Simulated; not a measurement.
# Sr2Cd4, PBE: a self-consistent calculation at fixed positions

Program: an electronic-structure code (development build), plane waves with its own PAW datasets. The cell is strained, with displaced atoms. It was generated, and needn't be a real material.

## Input

Lengths are in Å, energies in eV and positions fractional. Keys for the starting density, mixing and convergence are left out.

```yaml
crystal:
  lattice:
    - [-2.312542, 4.08528, 4.355456]
    - [4.961692, -0.026513, 0.226108]
    - [2.270466, 3.889197, -4.194775]
  atoms:
    - { symbol: Sr, position: [0.2981, 0.067798, 0.202655] }
    - { symbol: Sr, position: [0.717624, 0.965388, 0.813334] }
    - { symbol: Cd, position: [0.877176, 0.320981, 0.213978] }
    - { symbol: Cd, position: [0.272578, 0.322766, 0.63357] }
    - { symbol: Cd, position: [0.114997, 0.65749, 0.789695] }
    - { symbol: Cd, position: [0.723628, 0.67012, 0.372521] }
kpoints:
  mp_grid: { grid: [3, 4, 3], shift: [0.5, 0.5, 0.0] }
magnetization:
  spin_polarized: false
scf:
  occupations: { method: fermi_dirac }
  lower_state_search: "off"
hamiltonian:
  pseudopotentials: { kind: paw }
  xc: pbe
basis:
  ecutwfc: 420
```

## Result

- Free energy: -40108.0889 eV per cell, -6684.6815 eV per atom (its zero depends on the PAW datasets)
- Energy extrapolated to zero smearing: -40108.0237 eV per cell
- Valence electrons: 100
- k-points at the start of the run: 18
- Spin: not polarised

Electrons near each atom are the smooth valence density's integral over a sphere (radii in Å: Sr 1.40, Cd 1.40). The spheres may overlap, only waves up to 11 Å⁻¹ are summed, and the values aren't ionic charges.

| Atom | Electrons |
|---|---|
| Sr 1 | 8.01 |
| Sr 2 | 8.01 |
| Cd 3 | 18.79 |
| Cd 4 | 18.77 |
| Cd 5 | 18.79 |
| Cd 6 | 18.77 |

Long-wave Fourier components of the smooth valence density, as its integral over the cell times exp(-iG·r), in electrons:

| h k l | d, Å | Re | Im |
|---|---|---|---|
| 1 0 0 | 6.012 | 16.9 | 0.78 |
| 0 0 1 | 5.776 | -10.6 | 0.10 |
| 0 1 0 | 4.480 | -18.9 | -2.77 |
| 1 0 -1 | 4.372 | -25.4 | -1.19 |
| 1 -1 0 | 4.228 | 0.75 | 1.05 |
| 0 1 1 | 4.178 | 0.40 | -1.69 |
| 1 -1 -1 | 4.151 | -17.9 | 1.69 |
| 1 0 1 | 3.985 | 40.4 | 1.37 |
| 1 1 0 | 3.177 | -21.3 | 0.63 |
| 0 1 -1 | 3.126 | 16.8 | 0.90 |
| 2 0 0 | 3.006 | -31.6 | 0.28 |
| 1 1 1 | 2.990 | -29.4 | -0.09 |
| 1 -1 1 | 2.965 | -29.8 | 0.56 |
| 2 -1 -1 | 2.960 | -21.6 | -0.74 |

This state isn't known to be the ground state.
